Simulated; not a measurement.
# MoCl6KLu, a composed functional: a self-consistent calculation at fixed positions

Program: an electronic-structure code (development build), plane waves with its own PAW datasets. The cell is a crystal's, with a point defect. It was generated, and needn't be a real material.

## Input

Lengths are in Å, energies in eV and positions fractional. Keys for the starting density, mixing and convergence are left out.

```yaml
crystal:
  lattice:
    - [-0.003042, 4.748497, 4.744556]
    - [4.748188, -0.001598, 4.743113]
    - [4.746963, 4.745828, -0.000373]
  atoms:
    - { symbol: Mo, position: [0.041683, 0.012932, 0.954186] }
    - { symbol: Cl, position: [0.726312, 0.251704, 0.259418] }
    - { symbol: Cl, position: [0.255516, 0.757905, 0.221811] }
    - { symbol: Cl, position: [0.22296, 0.767196, 0.768799] }
    - { symbol: Cl, position: [0.760843, 0.267279, 0.732876] }
    - { symbol: Cl, position: [0.236871, 0.236656, 0.775455] }
    - { symbol: Cl, position: [0.77226, 0.781027, 0.234818] }
    - { symbol: K, position: [0.285243, 0.220665, 0.238293] }
    - { symbol: Lu, position: [0.764669, 0.762592, 0.743591] }
kpoints:
  mp_grid: { grid: [4, 4, 4], shift: [0.0, 0.0, 0.0] }
magnetization:
  spin_polarized: false
scf:
  occupations: { method: gaussian, width: 0.0431 }
  lower_state_search: "off"
hamiltonian:
  pseudopotentials: { kind: paw }
  xc: { exchange: r2scan, correlation: pbe }
total_charge: 2
basis:
  ecutwfc: 500
```

## Result

- Free energy: -27777.5448 eV per cell, -3086.3939 eV per atom (its zero depends on the PAW datasets)
- Energy extrapolated to zero smearing: -27777.5413 eV per cell
- Valence electrons: 88
- k-points at the start of the run: 36
- Spin: not polarised

Electrons near each atom are the smooth valence density's integral over a sphere (radii in Å: Mo 1.40, Cl 1.28, K 1.40, Lu 1.40). The spheres may overlap, only waves up to 11 Å⁻¹ are summed, and the values aren't ionic charges.

| Atom | Electrons |
|---|---|
| Mo 1 | 13.25 |
| Cl 2 | 6.16 |
| Cl 3 | 6.26 |
| Cl 4 | 6.42 |
| Cl 5 | 6.21 |
| Cl 6 | 6.51 |
| Cl 7 | 6.24 |
| K 8 | 7.79 |
| Lu 9 | 22.16 |

Long-wave Fourier components of the smooth valence density, as its integral over the cell times exp(-iG·r), in electrons:

| h k l | d, Å | Re | Im |
|---|---|---|---|
| 1 0 0 | 5.484 | 12.8 | 11.4 |
| 0 1 0 | 5.482 | 16.0 | 13.0 |
| 0 0 1 | 5.480 | 12.6 | 16.8 |
| 1 1 1 | 5.479 | 11.3 | -14.5 |
| 0 1 1 | 4.749 | -5.92 | 2.57 |
| 1 0 1 | 4.748 | -6.05 | 1.49 |
| 1 1 0 | 4.744 | -5.98 | 0.71 |
| 1 -1 0 | 3.359 | 23.4 | -5.77 |
| 1 0 -1 | 3.357 | 22.5 | -12.1 |
| 2 1 1 | 3.356 | 23.0 | -4.87 |
| 1 1 2 | 3.356 | 23.7 | -0.84 |
| 1 2 1 | 3.356 | 23.7 | -2.56 |
| 0 1 -1 | 3.356 | 23.7 | -2.40 |
| 1 -1 -1 | 2.865 | 7.51 | -15.8 |

This state isn't known to be the ground state.
